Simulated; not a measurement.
# PbBr2, r2SCAN: a self-consistent calculation at fixed positions

Program: an electronic-structure code (development build), plane waves with its own PAW datasets. The cell is a known structure type with other elements put in, at an estimated volume. It was generated, and needn't be a real material. It carries a charge of +1 e.

## Input

Lengths are in Å, energies in eV and positions fractional. Keys for the starting density, mixing and convergence are left out.

```yaml
crystal:
  lattice:
    - [4.179724, 0.0, 0.0]
    - [-2.089862, 3.619751, 0.0]
    - [0.0, 0.0, 6.40218]
  atoms:
    - { symbol: Pb, position: [0.0, 0.0, 0.0], spin: 0.3333 }
    - { symbol: Br, position: [0.33333, 0.66667, 0.265], spin: 0.3333 }
    - { symbol: Br, position: [0.66667, 0.33333, 0.735], spin: 0.3333 }
kpoints:
  mp_grid: { grid: [5, 5, 3], shift: [0.0, 0.0, 0.5] }
magnetization:
  spin_polarized: true
scf:
  occupations: { method: fermi_dirac, width: 0.0265 }
hamiltonian:
  pseudopotentials: { kind: paw }
  xc: r2scan
basis:
  ecutwfc: 500
total_charge: 1.0
```

## Result

- Free energy: -17513.3601 eV per cell, -5837.7867 eV per atom (its zero depends on the PAW datasets)
- Energy extrapolated to zero smearing: -17513.3550 eV per cell
- Valence electrons: 27
- k-points at the start of the run: 12
- Spin: collinear, with every site's spin moment under 0.01 μB

Electrons near each atom are the smooth valence density's integral over a sphere (radii in Å: Pb 1.40, Br 1.40). The spheres may overlap, only waves up to 11 Å⁻¹ are summed, and the values aren't ionic charges.

| Atom | Electrons |
|---|---|
| Pb 1 | 11.68 |
| Br 2 | 5.87 |
| Br 3 | 5.87 |

Long-wave Fourier components of the smooth valence density, as the integral over the cell of the density times exp(-iG·r), in electrons:

| h k l | d, Å | Re | Im |
|---|---|---|---|
| 0 0 1 | 6.402 | 10.6 | 0.00 |
| 1 0 0 | 3.620 | 4.98 | 0.00 |
| 1 -1 0 | 3.620 | 4.98 | 0.00 |
| 0 1 0 | 3.620 | 4.98 | 0.00 |
| 0 0 2 | 3.201 | 1.76 | 0.00 |
| 1 0 1 | 3.151 | 2.75 | 0.00 |
| 1 0 -1 | 3.151 | 13.3 | 0.00 |
| 1 -1 1 | 3.151 | 13.3 | 0.00 |
| 1 -1 -1 | 3.151 | 2.75 | 0.00 |
| 0 1 1 | 3.151 | 13.3 | 0.00 |
| 0 1 -1 | 3.151 | 2.75 | 0.00 |
| 0 1 2 | 2.398 | 6.98 | 0.00 |
| 0 1 -2 | 2.398 | 7.75 | 0.00 |
| 1 0 2 | 2.398 | 7.75 | 0.00 |

A later search on this cell and these settings reached a state 2.8 meV per atom lower, so the state above isn't the ground state.
